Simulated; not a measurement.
# Cu6S6, PBE +U: a self-consistent calculation at fixed positions

Program: an electronic-structure code (development build), plane waves with its own PAW datasets. The cell matches entry 9008390 of the Crystallography Open Database, at 1.015 times its volume per atom.

## Input

Lengths are in Å, energies in eV and positions fractional. Keys for the starting density, mixing and convergence are left out.

```yaml
crystal:
  lattice:
    - [1.89110466, 3.30076412, 0.0]
    - [1.89110466, -3.30076412, 0.0]
    - [0.0, 0.0, -16.30782517]
  atoms:
    - { symbol: Cu, position: [0.3623, 0.6377, 0.25], spin: 1.0 }
    - { symbol: Cu, position: [0.6377, 0.3623, 0.75], spin: 1.0 }
    - { symbol: Cu, position: [0.3372, 0.6628, 0.893], spin: 1.0 }
    - { symbol: Cu, position: [0.6628, 0.3372, 0.393], spin: 1.0 }
    - { symbol: Cu, position: [0.6628, 0.3372, 0.107], spin: 1.0 }
    - { symbol: Cu, position: [0.3372, 0.6628, 0.607], spin: 1.0 }
    - { symbol: S, position: [0.3068, 0.6932, 0.75] }
    - { symbol: S, position: [0.6932, 0.3068, 0.25] }
    - { symbol: S, position: [0.0008, 0.9992, 0.9373] }
    - { symbol: S, position: [0.9992, 0.0008, 0.4373] }
    - { symbol: S, position: [0.9992, 0.0008, 0.0627] }
    - { symbol: S, position: [0.0008, 0.9992, 0.5627] }
kpoints:
  mp_grid: { grid: [6, 6, 2], shift: [0.5, 0.5, 0.0] }
magnetization:
  spin_polarized: true
scf:
  occupations: { method: fermi_dirac }
  lower_state_search: "off"
hamiltonian:
  pseudopotentials: { kind: paw }
  xc: pbe
  hubbard:
    projectors: all-electron-ortho-atomic
    sites: [{ species: Cu, l: d, u_eff: 3.91 }]
total_charge: -2
basis:
  ecutwfc: 420
```

## Result

- Free energy: -45144.4926 eV per cell, -3762.0410 eV per atom (its zero depends on the PAW datasets)
- Energy extrapolated to zero smearing: -45144.4884 eV per cell
- Valence electrons: 152
- k-points at the start of the run: 24
- Spin: collinear, with every site's spin moment under 0.01 μB

Electrons near each atom are the smooth valence density's integral over a sphere (radii in Å: Cu 1.40, S 1.32). The spheres may overlap, only waves up to 11 Å⁻¹ are summed, and the values aren't ionic charges.

| Atom | Electrons |
|---|---|
| Cu 1 | 19.08 |
| Cu 2 | 19.08 |
| Cu 3 | 18.92 |
| Cu 4 | 18.92 |
| Cu 5 | 18.92 |
| Cu 6 | 18.92 |
| S 7 | 5.74 |
| S 8 | 5.74 |
| S 9 | 5.68 |
| S 10 | 5.68 |
| S 11 | 5.68 |
| S 12 | 5.68 |

Long-wave Fourier components of the smooth valence density, as its integral over the cell times exp(-iG·r), in electrons:

| h k l | d, Å | Re | Im |
|---|---|---|---|
| 0 0 2 | 8.154 | -15.8 | 0.00 |
| 0 0 4 | 4.077 | -18.4 | 0.00 |
| 1 -1 0 | 3.301 | -25.4 | 0.00 |
| 0 1 0 | 3.282 | -41.6 | 0.00 |
| 1 0 0 | 3.282 | -41.6 | 0.00 |
| 1 -1 1 | 3.235 | -7.47 | 0.00 |
| 1 -1 -1 | 3.235 | 7.47 | 0.00 |
| 0 1 1 | 3.217 | -14.6 | 0.00 |
| 0 1 -1 | 3.217 | 14.6 | 0.00 |
| 1 0 1 | 3.217 | 14.6 | 0.00 |
| 1 0 -1 | 3.217 | -14.6 | 0.00 |
| 1 -1 2 | 3.060 | 10.3 | 0.00 |
| 1 -1 -2 | 3.060 | 10.3 | 0.00 |
| 0 1 2 | 3.044 | 21.5 | 0.00 |

This state isn't known to be the ground state.
